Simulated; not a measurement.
# OH2, r2SCAN: a self-consistent calculation at fixed positions

Program: an electronic-structure code (development build), plane waves with its own PAW datasets. The system is an isolated atom, molecule or cluster in a periodic box.

## Input

Lengths are in Å, energies in eV and positions fractional. Keys for the starting density, mixing and convergence are left out.

```yaml
crystal:
  lattice:
    - [8.430549, 0.0, 0.0]
    - [0.0, 8.012712, 0.0]
    - [0.0, 0.0, 7.395671]
  atoms:
    - { symbol: O, position: [0.528728012, 0.445916518, 0.516879428] }
    - { symbol: H, position: [0.576184138, 0.554083482, 0.483120572] }
    - { symbol: H, position: [0.423815862, 0.462705049, 0.483697192] }
kpoints:
  mp_grid: { grid: [1, 1, 1], shift: [0.0, 0.0, 0.0] }
magnetization:
  spin_polarized: false
scf:
  occupations: { method: fixed }
  lower_state_search: "off"
hamiltonian:
  pseudopotentials: { kind: paw }
  xc: r2scan
basis:
  ecutwfc: 500
```

## Result

- Free energy: -600.3199 eV per cell, -200.1066 eV per atom (its zero depends on the PAW datasets)
- Valence electrons: 8
- k-points at the start of the run: 1
- Spin: not polarised

Electrons near each atom are the smooth valence density's integral over a sphere (radii in Å: O 0.95, H 0.66). The spheres may overlap, only waves up to 11 Å⁻¹ are summed, and the values aren't ionic charges.

| Atom | Electrons |
|---|---|
| O 1 | 6.00 |
| H 2 | 1.01 |
| H 3 | 1.17 |

Long-wave Fourier components of the smooth valence density, as its integral over the cell times exp(-iG·r), in electrons:

| h k l | d, Å | Re | Im |
|---|---|---|---|
| 1 0 0 | 8.431 | -7.39 | 1.14 |
| 0 1 0 | 8.013 | -7.17 | -2.03 |
| 0 0 1 | 7.396 | -7.42 | 0.53 |
| 1 1 0 | 5.808 | 6.86 | 0.90 |
| 1 -1 0 | 5.808 | 6.40 | -2.91 |
| 1 0 1 | 5.560 | 6.77 | -1.56 |
| 1 0 -1 | 5.560 | 6.97 | -0.55 |
| 0 1 1 | 5.435 | 6.85 | 1.41 |
| 0 1 -1 | 5.435 | 6.47 | 2.36 |
| 1 1 1 | 4.568 | -6.47 | -0.34 |
| 1 1 -1 | 4.568 | -6.29 | -1.34 |
| 1 -1 1 | 4.568 | -5.69 | 3.12 |
| 1 -1 -1 | 4.568 | -6.23 | 2.30 |
| 2 0 0 | 4.215 | 5.85 | -1.94 |

This state isn't known to be the ground state.
